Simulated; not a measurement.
# Mg12S11P, PBE: a self-consistent calculation at fixed positions

Program: an electronic-structure code (development build), plane waves with its own PAW datasets. The cell is a crystal's, with a point defect. It was generated, and needn't be a real material.

## Input

Lengths are in Å, energies in eV and positions fractional. Keys for the starting density, mixing and convergence are left out.

```yaml
crystal:
  lattice:
    - [0.0, 5.2746799, 5.2746799]
    - [5.2746799, 0.0, 5.2746799]
    - [7.91201986, 7.91201986, 0.0]
  atoms:
    - { symbol: Mg, position: [0.0, 0.0, 0.0] }
    - { symbol: Mg, position: [0.0, 0.0, 0.333333333] }
    - { symbol: Mg, position: [0.0, 0.0, 0.666666667] }
    - { symbol: Mg, position: [0.0, 0.5, 0.0] }
    - { symbol: Mg, position: [0.0, 0.5, 0.333333333] }
    - { symbol: Mg, position: [0.0, 0.5, 0.666666667] }
    - { symbol: Mg, position: [0.5, 0.0, 0.0] }
    - { symbol: Mg, position: [0.5, 0.0, 0.333333333] }
    - { symbol: Mg, position: [0.5, 0.0, 0.666666667] }
    - { symbol: Mg, position: [0.5, 0.5, 0.0] }
    - { symbol: Mg, position: [0.5, 0.5, 0.333333333] }
    - { symbol: Mg, position: [0.5, 0.5, 0.666666667] }
    - { symbol: S, position: [0.25, 0.25, 0.166666667] }
    - { symbol: S, position: [0.25, 0.25, 0.5] }
    - { symbol: S, position: [0.25, 0.25, 0.833333333] }
    - { symbol: S, position: [0.25, 0.75, 0.166666667] }
    - { symbol: S, position: [0.25, 0.75, 0.5] }
    - { symbol: S, position: [0.25, 0.75, 0.833333333] }
    - { symbol: S, position: [0.75, 0.25, 0.166666667] }
    - { symbol: S, position: [0.75, 0.25, 0.5] }
    - { symbol: S, position: [0.75, 0.25, 0.833333333] }
    - { symbol: S, position: [0.75, 0.75, 0.166666667] }
    - { symbol: S, position: [0.75, 0.75, 0.5] }
    - { symbol: P, position: [0.75, 0.75, 0.833333333], spin: 1.0 }
kpoints:
  mp_grid: { grid: [3, 3, 2], shift: [0.5, 0.5, 0.0] }
magnetization:
  spin_polarized: true
scf:
  occupations: { method: fermi_dirac }
hamiltonian:
  pseudopotentials: { kind: paw }
  xc: pbe
basis:
  ecutwfc: 420
```

## Result

- Free energy: -33795.5845 eV per cell, -1408.1494 eV per atom (its zero depends on the PAW datasets)
- Energy extrapolated to zero smearing: -33795.4922 eV per cell
- Valence electrons: 191
- k-points at the start of the run: 8
- Spin: collinear, with every site's spin moment under 0.01 μB

Electrons near each atom are the smooth valence density's integral over a sphere (radii in Å: Mg 1.40, S 1.32, P 1.39). The spheres may overlap, only waves up to 11 Å⁻¹ are summed, and the values aren't ionic charges.

| Atom | Electrons |
|---|---|
| Mg 1 | 8.93 |
| Mg 2 | 8.93 |
| Mg 3 | 8.96 |
| Mg 4 | 8.96 |
| Mg 5 | 8.93 |
| Mg 6 | 8.96 |
| Mg 7 | 8.96 |
| Mg 8 | 8.93 |
| Mg 9 | 8.96 |
| Mg 10 | 8.96 |
| Mg 11 | 8.93 |
| Mg 12 | 8.93 |
| S 13 | 5.44 |
| S 14 | 5.44 |
| S 15 | 5.41 |
| S 16 | 5.43 |
| S 17 | 5.43 |
| S 18 | 5.42 |
| S 19 | 5.43 |
| S 20 | 5.43 |
| S 21 | 5.42 |
| S 22 | 5.43 |
| S 23 | 5.43 |
| P 24 | 4.52 |

Long-wave Fourier components of the smooth valence density, as its integral over the cell times exp(-iG·r), in electrons:

| h k l | d, Å | Re | Im |
|---|---|---|---|
| 0 0 1 | 9.136 | -0.49 | -0.84 |
| 1 1 1 | 6.460 | 0.47 | 0.82 |
| 0 1 1 | 6.091 | 0.80 | -0.46 |
| 1 0 1 | 6.091 | 0.80 | -0.46 |
| 0 1 0 | 6.091 | 0.00 | -0.93 |
| 1 0 0 | 6.091 | 0.00 | -0.93 |
| 1 1 2 | 5.275 | -0.47 | 0.81 |
| 1 1 0 | 5.275 | 0.95 | 0.00 |
| 0 0 2 | 4.568 | 0.48 | -0.84 |
| 0 1 2 | 4.432 | 0.79 | 0.46 |
| 1 0 2 | 4.432 | 0.79 | 0.46 |
| 0 1 -1 | 4.432 | -0.81 | -0.47 |
| 1 0 -1 | 4.432 | -0.81 | -0.47 |
| 1 1 3 | 3.730 | -0.94 | 0.00 |

This state isn't known to be the ground state.
